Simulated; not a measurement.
# Yb2P2, PBE +U: a self-consistent calculation at fixed positions

Program: an electronic-structure code (development build), plane waves with its own PAW datasets. The cell is a known structure type with other elements put in, at an estimated volume. It was generated, and needn't be a real material.

## Input

Lengths are in Å, energies in eV and positions fractional. Keys for the starting density, mixing and convergence are left out.

```yaml
crystal:
  lattice:
    - [2.65309372, 2.65309372, 5.30618745]
    - [5.30618745, 2.65309372, 2.65309372]
    - [2.65309372, 5.30618745, 2.65309372]
  atoms:
    - { symbol: Yb, position: [0.0, 0.0, 0.0], spin: 1.0 }
    - { symbol: Yb, position: [0.5, 0.5, 0.5], spin: -1.0 }
    - { symbol: P, position: [0.25, 0.25, 0.25] }
    - { symbol: P, position: [0.75, 0.75, 0.75] }
kpoints:
  mp_grid: { grid: [6, 6, 6], shift: [0.0, 0.0, 0.0] }
magnetization:
  spin_polarized: true
scf:
  occupations: { method: fermi_dirac, width: 0.0749 }
hamiltonian:
  pseudopotentials: { kind: paw }
  xc: pbe
  hubbard:
    projectors: all-electron-ortho-atomic
    sites: [{ species: Yb, l: f, u: 7.74, j: 0.52 }]
basis:
  ecutwfc: 420
```

## Result

- Free energy: -29103.5245 eV per cell, -7275.8811 eV per atom (its zero depends on the PAW datasets)
- Energy extrapolated to zero smearing: -29103.5191 eV per cell
- Valence electrons: 58
- k-points at the start of the run: 112 (the crystal's symmetry wasn't imposed)
- Spin: collinear
- Total spin moment of the cell: about 0.0 μB

Electrons near each atom are the smooth valence density's integral over a sphere (radii in Å: Yb 1.40, P 1.39). The spheres may overlap, only waves up to 11 Å⁻¹ are summed, and the values aren't ionic charges. The spin moments are the program's own, from other spheres that don't overlap.

| Atom | Electrons | Spin moment, μB |
|---|---|---|
| Yb 1 | 22.15 | 0.98 |
| Yb 2 | 22.16 | -0.98 |
| P 3 | 4.89 | 0.00 |
| P 4 | 4.89 | 0.00 |

Long-wave Fourier components of the smooth valence density, as its integral over the cell times exp(-iG·r), in electrons:

| h k l | d, Å | Re | Im |
|---|---|---|---|
| 1 1 0 | 3.063 | 29.0 | 0.00 |
| 0 1 1 | 3.063 | 29.0 | 0.00 |
| 1 0 1 | 3.063 | 29.0 | 0.00 |
| 2 2 2 | 3.063 | 29.0 | 0.00 |
| 1 2 1 | 2.653 | 32.7 | 0.00 |
| 1 1 2 | 2.653 | 32.7 | 0.00 |
| 2 1 1 | 2.653 | 32.7 | 0.00 |
| 0 1 -1 | 1.876 | 22.0 | 0.00 |
| 1 0 -1 | 1.876 | 22.0 | 0.00 |
| 1 -1 0 | 1.876 | 22.0 | 0.00 |
| 3 3 2 | 1.876 | 22.0 | 0.00 |
| 2 3 3 | 1.876 | 22.0 | 0.00 |
| 3 2 3 | 1.876 | 22.0 | 0.00 |
| 0 0 2 | 1.600 | 17.8 | 0.00 |

This state isn't known to be the ground state.
